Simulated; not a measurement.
# Ti4Ir4Ge4, a composed functional: a self-consistent calculation at fixed positions

Program: an electronic-structure code (development build), plane waves with its own PAW datasets. The cell is a known structure type with other elements put in, at an estimated volume. It was generated, and needn't be a real material.

## Input

Lengths are in Å, energies in eV and positions fractional. Keys for the starting density, mixing and convergence are left out.

```yaml
crystal:
  lattice:
    - [6.41579047, 0.0, 0.0]
    - [0.0, 3.86857738, 0.0]
    - [0.0, 0.0, 7.3663105]
  atoms:
    - { symbol: Ti, position: [0.9746, 0.25, 0.6787] }
    - { symbol: Ti, position: [0.5254, 0.75, 0.1787] }
    - { symbol: Ti, position: [0.4746, 0.25, 0.8213] }
    - { symbol: Ti, position: [0.0254, 0.75, 0.3213] }
    - { symbol: Ir, position: [0.355, 0.25, 0.4382] }
    - { symbol: Ir, position: [0.145, 0.75, 0.9382] }
    - { symbol: Ir, position: [0.855, 0.25, 0.0618] }
    - { symbol: Ir, position: [0.645, 0.75, 0.5618] }
    - { symbol: Ge, position: [0.7389, 0.25, 0.3753] }
    - { symbol: Ge, position: [0.7611, 0.75, 0.8753] }
    - { symbol: Ge, position: [0.2389, 0.25, 0.1247] }
    - { symbol: Ge, position: [0.2611, 0.75, 0.6247] }
kpoints:
  mp_grid: { grid: [3, 5, 3], shift: [0.5, 0.0, 0.5] }
magnetization:
  spin_polarized: false
scf:
  occupations: { method: fermi_dirac }
  lower_state_search: "off"
hamiltonian:
  pseudopotentials: { kind: paw }
  xc: { exchange: r2scan, correlation: pbe }
basis:
  ecutwfc: 500
```

## Result

- Free energy: -75021.9866 eV per cell, -6251.8322 eV per atom (its zero depends on the PAW datasets)
- Energy extrapolated to zero smearing: -75021.8398 eV per cell
- Valence electrons: 172
- k-points at the start of the run: 12
- Spin: not polarised

Electrons near each atom are the smooth valence density's integral over a sphere (radii in Å: Ti 1.40, Ir 1.40, Ge 1.40). The spheres may overlap, only waves up to 11 Å⁻¹ are summed, and the values aren't ionic charges.

| Atom | Electrons |
|---|---|
| Ti 1 | 10.80 |
| Ti 2 | 10.80 |
| Ti 3 | 10.80 |
| Ti 4 | 10.80 |
| Ir 5 | 16.26 |
| Ir 6 | 16.26 |
| Ir 7 | 16.26 |
| Ir 8 | 16.26 |
| Ge 9 | 13.70 |
| Ge 10 | 13.70 |
| Ge 11 | 13.70 |
| Ge 12 | 13.70 |

Long-wave Fourier components of the smooth valence density, as its integral over the cell times exp(-iG·r), in electrons:

| h k l | d, Å | Re | Im |
|---|---|---|---|
| 1 0 1 | 4.838 | 17.0 | 0.00 |
| 1 0 -1 | 4.838 | 17.0 | 0.00 |
| 0 0 2 | 3.683 | 13.0 | 0.00 |
| 0 1 1 | 3.425 | -17.6 | 0.00 |
| 0 1 -1 | 3.425 | 17.6 | 0.00 |
| 2 0 0 | 3.208 | -21.6 | 0.00 |
| 1 0 2 | 3.194 | -12.7 | 0.00 |
| 1 0 -2 | 3.194 | 12.7 | 0.00 |
| 1 1 1 | 3.021 | -0.06 | 0.00 |
| 1 1 -1 | 3.021 | -0.06 | 0.00 |
| 1 -1 1 | 3.021 | 0.06 | 0.00 |
| 1 -1 -1 | 3.021 | 0.06 | 0.00 |
| 2 0 1 | 2.941 | 2.58 | 0.00 |
| 2 0 -1 | 2.941 | -2.58 | 0.00 |

This state isn't known to be the ground state.
